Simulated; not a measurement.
# Mg2Sb2Ce, PBE: a self-consistent calculation at fixed positions

Program: an electronic-structure code (development build), plane waves with its own PAW datasets. The cell is a known structure type with other elements put in, then strained and with its atoms displaced. It was generated, and needn't be a real material.

## Input

Lengths are in Å, energies in eV and positions fractional. Keys for the starting density, mixing and convergence are left out.

```yaml
crystal:
  lattice:
    - [4.585671, -0.017831, -0.048121]
    - [-0.017831, 4.57021, -0.041893]
    - [-0.065275, -0.056826, 6.565681]
  atoms:
    - { symbol: Mg, position: [0.053046, 0.500699, 0.496339] }
    - { symbol: Mg, position: [0.450308, 0.939523, 0.538604] }
    - { symbol: Sb, position: [0.581198, 0.500701, 0.236544] }
    - { symbol: Sb, position: [0.497744, 0.506827, 0.76354] }
    - { symbol: Ce, position: [0.079583, 0.998628, 0.950444] }
kpoints:
  mp_grid: { grid: [4, 4, 3], shift: [0.0, 0.0, 0.0] }
magnetization:
  spin_polarized: false
scf:
  occupations: { method: fermi_dirac }
  lower_state_search: "off"
hamiltonian:
  pseudopotentials: { kind: paw }
  xc: pbe
basis:
  ecutwfc: 420
```

## Result

- Free energy: -23393.1095 eV per cell, -4678.6219 eV per atom (its zero depends on the PAW datasets)
- Energy extrapolated to zero smearing: -23392.9444 eV per cell
- Valence electrons: 62
- k-points at the start of the run: 26
- Spin: not polarised

Electrons near each atom are the smooth valence density's integral over a sphere (radii in Å: Mg 1.40, Sb 1.40, Ce 1.40). The spheres may overlap, only waves up to 11 Å⁻¹ are summed, and the values aren't ionic charges.

| Atom | Electrons |
|---|---|
| Mg 1 | 9.03 |
| Mg 2 | 9.09 |
| Sb 3 | 13.16 |
| Sb 4 | 13.31 |
| Ce 5 | 9.27 |

Long-wave Fourier components of the smooth valence density, as its integral over the cell times exp(-iG·r), in electrons:

| h k l | d, Å | Re | Im |
|---|---|---|---|
| 0 0 1 | 6.564 | -6.58 | 4.88 |
| 1 0 0 | 4.585 | -15.3 | -3.46 |
| 0 1 0 | 4.570 | -16.3 | 3.78 |
| 1 0 -1 | 3.796 | -3.46 | 3.98 |
| 0 1 -1 | 3.782 | 6.08 | -6.68 |
| 1 0 1 | 3.723 | 10.0 | 0.89 |
| 0 1 1 | 3.719 | 3.71 | 1.08 |
| 0 0 2 | 3.282 | -0.88 | -0.04 |
| 1 -1 0 | 3.250 | 8.04 | -3.72 |
| 1 1 0 | 3.224 | 9.66 | -9.60 |
| 1 1 -1 | 2.925 | 18.9 | -1.47 |
| 1 -1 -1 | 2.914 | 22.3 | -5.74 |
| 1 -1 1 | 2.910 | 14.2 | -4.30 |
| 1 1 1 | 2.863 | 14.3 | 0.93 |

This state isn't known to be the ground state.
